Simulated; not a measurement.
# NaS3O, a composed functional: a self-consistent calculation at fixed positions

Program: an electronic-structure code (development build), plane waves with its own PAW datasets. The system is an isolated atom, molecule or cluster in a periodic box.

## Input

Lengths are in Å, energies in eV and positions fractional. Keys for the starting density, mixing and convergence are left out.

```yaml
crystal:
  lattice:
    - [10.103886, 0.0, 0.0]
    - [0.0, 10.103886, 0.0]
    - [0.0, 0.0, 10.103886]
  atoms:
    - { symbol: Na, position: [0.5, 0.5, 0.5], spin: 0.2 }
    - { symbol: S, position: [0.640194024, 0.640194024, 0.640194024], spin: 0.2 }
    - { symbol: S, position: [0.640194024, 0.359805976, 0.359805976], spin: 0.2 }
    - { symbol: S, position: [0.359805976, 0.640194024, 0.359805976], spin: 0.2 }
    - { symbol: O, position: [0.374583558, 0.374583558, 0.625416442], spin: 0.2 }
kpoints:
  mp_grid: { grid: [1, 1, 1], shift: [0.0, 0.0, 0.0] }
magnetization:
  spin_polarized: true
scf:
  occupations: { method: fermi_dirac, width: 0.0131 }
hamiltonian:
  pseudopotentials: { kind: paw }
  xc: { exchange: rpbe, correlation: pbe }
basis:
  ecutwfc: 420
```

## Result

- Free energy: -4764.4697 eV per cell, -952.8939 eV per atom (its zero depends on the PAW datasets)
- Energy extrapolated to zero smearing: -4764.4697 eV per cell
- Valence electrons: 33
- k-points at the start of the run: 1 (the crystal's symmetry wasn't imposed)
- Spin: collinear
- Total spin moment of the cell: about 7.0 μB

Electrons near each atom are the smooth valence density's integral over a sphere (radii in Å: Na 1.40, S 1.32, O 0.95). The spheres may overlap, only waves up to 11 Å⁻¹ are summed, and the values aren't ionic charges. The spin moments are the program's own, from other spheres that don't overlap.

| Atom | Electrons | Spin moment, μB |
|---|---|---|
| Na 1 | 8.66 | 0.00 |
| S 2 | 4.82 | 1.11 |
| S 3 | 4.81 | 1.12 |
| S 4 | 4.81 | 1.12 |
| O 5 | 5.15 | 1.46 |

Long-wave Fourier components of the smooth valence density, as its integral over the cell times exp(-iG·r), in electrons:

| h k l | d, Å | Re | Im |
|---|---|---|---|
| 0 0 1 | 10.104 | -23.3 | -0.08 |
| 0 1 0 | 10.104 | -23.3 | 0.08 |
| 1 0 0 | 10.104 | -23.2 | 0.08 |
| 0 1 1 | 7.144 | 17.2 | 0.01 |
| 0 1 -1 | 7.144 | 17.6 | 0.69 |
| 1 0 1 | 7.144 | 17.2 | 0.03 |
| 1 0 -1 | 7.144 | 17.5 | 0.65 |
| 1 1 0 | 7.144 | 17.5 | 0.62 |
| 1 -1 0 | 7.144 | 17.1 | 0.08 |
| 1 1 1 | 5.833 | -13.8 | -9.04 |
| 1 1 -1 | 5.833 | -13.2 | 7.31 |
| 1 -1 1 | 5.833 | -13.8 | 8.98 |
| 1 -1 -1 | 5.833 | -13.9 | -9.09 |
| 0 0 2 | 5.052 | 5.25 | -1.04 |

This state isn't known to be the ground state.
